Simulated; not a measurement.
# Ca4Ni4N4, r2SCAN: a self-consistent calculation at fixed positions

Program: an electronic-structure code (development build), plane waves with its own PAW datasets. The cell is a slab in vacuum. It was generated, and needn't be a real material.

## Input

Lengths are in Å, energies in eV and positions fractional. Keys for the starting density, mixing and convergence are left out.

```yaml
crystal:
  lattice:
    - [5.065055, 0.0, 0.0]
    - [3.034346, -7.09033, 0.0]
    - [0.0, 0.0, 21.16899217]
  atoms:
    - { symbol: Ca, position: [0.256852, 0.336252, 0.4545332] }
    - { symbol: Ca, position: [0.685094, 0.469351, 0.56876335] }
    - { symbol: Ca, position: [0.03898, 0.77003, 0.40153069] }
    - { symbol: Ca, position: [0.487498, 0.901081, 0.51429674] }
    - { symbol: Ni, position: [0.870943, 0.122217, 0.48753928] }
    - { symbol: Ni, position: [0.295193, 0.250207, 0.59846931] }
    - { symbol: Ni, position: [0.656528, 0.550507, 0.42738597] }
    - { symbol: Ni, position: [0.088391, 0.67799, 0.54222109] }
    - { symbol: "N", position: [0.149378, 0.060464, 0.42908313] }
    - { symbol: "N", position: [0.586994, 0.185512, 0.53956248] }
    - { symbol: "N", position: [0.864726, 0.626084, 0.4830073] }
    - { symbol: "N", position: [0.285462, 0.761263, 0.59390322] }
kpoints:
  mp_grid: { grid: [4, 3, 1], shift: [0.0, 0.0, 0.0] }
magnetization:
  spin_polarized: false
scf:
  occupations: { method: gaussian, width: 0.0159 }
  lower_state_search: "off"
hamiltonian:
  pseudopotentials: { kind: paw }
  xc: r2scan
efield:
  axis: 3
  dipole_correction: true
basis:
  ecutwfc: 500
```

## Result

- Free energy: -32204.3511 eV per cell, -2683.6959 eV per atom (its zero depends on the PAW datasets)
- Energy extrapolated to zero smearing: -32204.3492 eV per cell
- Valence electrons: 132
- k-points at the start of the run: 7
- Spin: not polarised

Electrons near each atom are the smooth valence density's integral over a sphere (radii in Å: Ca 1.40, Ni 1.38, N 1.02). The spheres may overlap, only waves up to 11 Å⁻¹ are summed, and the values aren't ionic charges.

| Atom | Electrons |
|---|---|
| Ca 1 | 8.57 |
| Ca 2 | 8.51 |
| Ca 3 | 8.44 |
| Ca 4 | 8.63 |
| Ni 5 | 18.44 |
| Ni 6 | 17.50 |
| Ni 7 | 17.69 |
| Ni 8 | 18.26 |
| N 9 | 4.71 |
| N 10 | 4.93 |
| N 11 | 4.97 |
| N 12 | 4.66 |

Long-wave Fourier components of the smooth valence density, as the integral over the cell of the density times exp(-iG·r), in electrons:

| h k l | d, Å | Re | Im |
|---|---|---|---|
| 0 0 1 | 21.169 | -120 | 3.66 |
| 0 0 2 | 10.585 | 89.3 | -5.72 |
| 0 1 0 | 7.090 | -12.8 | -1.54 |
| 0 0 3 | 7.056 | -49.3 | 5.27 |
| 0 1 1 | 6.723 | 18.7 | 2.32 |
| 0 1 -1 | 6.723 | 2.67 | 0.00 |
| 0 1 2 | 5.891 | -16.3 | -2.15 |
| 0 1 -2 | 5.891 | 6.67 | 1.78 |
| 0 0 4 | 5.292 | 12.3 | -2.58 |
| 0 1 3 | 5.002 | 4.40 | 1.30 |
| 0 1 -3 | 5.002 | -11.3 | -3.07 |
| 1 1 0 | 4.869 | 3.18 | 4.12 |
| 1 1 1 | 4.745 | -11.8 | -11.5 |
| 1 1 -1 | 4.745 | 3.84 | 3.58 |

This state isn't known to be the ground state. Spin polarisation was switched off, and a magnetic state may lie much lower.
